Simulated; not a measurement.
# PbSCa3, PBE: a self-consistent calculation at fixed positions

Program: an electronic-structure code (development build), plane waves with its own PAW datasets. The cell is a known structure type with other elements put in, then strained and with its atoms displaced. It was generated, and needn't be a real material.

## Input

Lengths are in Å, energies in eV and positions fractional. Keys for the starting density, mixing and convergence are left out.

```yaml
crystal:
  lattice:
    - [5.239273, -0.017151, -0.04075]
    - [-0.017151, 5.168077, -0.044333]
    - [-0.04075, -0.044333, 5.325196]
  atoms:
    - { symbol: Pb, position: [0.487795, 0.493298, 0.491782] }
    - { symbol: S, position: [0.026725, 0.013012, 0.007757] }
    - { symbol: Ca, position: [0.980503, 0.494999, 0.490478] }
    - { symbol: Ca, position: [0.505507, 0.014383, 0.517572] }
    - { symbol: Ca, position: [0.494133, 0.481185, 0.991088] }
kpoints:
  mp_grid: { grid: [4, 4, 4], shift: [0.5, 0.0, 0.5] }
magnetization:
  spin_polarized: false
scf:
  occupations: { method: fermi_dirac }
  lower_state_search: "off"
hamiltonian:
  pseudopotentials: { kind: paw }
  xc: pbe
basis:
  ecutwfc: 420
```

## Result

- Free energy: -18258.1008 eV per cell, -3651.6202 eV per atom (its zero depends on the PAW datasets)
- Energy extrapolated to zero smearing: -18258.0928 eV per cell
- Valence electrons: 50
- k-points at the start of the run: 32
- Spin: not polarised

Electrons near each atom are the smooth valence density's integral over a sphere (radii in Å: Pb 1.40, S 1.32, Ca 1.40). The spheres may overlap, only waves up to 11 Å⁻¹ are summed, and the values aren't ionic charges.

| Atom | Electrons |
|---|---|
| Pb 1 | 12.82 |
| S 2 | 5.06 |
| Ca 3 | 8.66 |
| Ca 4 | 8.71 |
| Ca 5 | 8.61 |

Long-wave Fourier components of the smooth valence density, as its integral over the cell times exp(-iG·r), in electrons:

| h k l | d, Å | Re | Im |
|---|---|---|---|
| 0 0 1 | 5.324 | -14.6 | 0.01 |
| 1 0 0 | 5.239 | -14.6 | -0.73 |
| 0 1 0 | 5.167 | -14.4 | -2.75 |
| 1 0 -1 | 3.764 | 6.54 | -0.01 |
| 0 1 -1 | 3.740 | 6.53 | -0.91 |
| 1 0 1 | 3.705 | 6.36 | -2.34 |
| 1 -1 0 | 3.691 | 6.41 | -1.50 |
| 0 1 1 | 3.677 | 6.52 | 1.15 |
| 1 1 0 | 3.667 | 6.23 | 1.01 |
| 1 1 -1 | 3.053 | 12.1 | -0.04 |
| 1 -1 1 | 3.035 | 12.1 | -0.58 |
| 1 -1 -1 | 3.032 | 12.0 | 0.38 |
| 1 1 1 | 2.988 | 11.5 | -0.97 |
| 0 0 2 | 2.662 | 23.3 | 0.49 |

This state isn't known to be the ground state.
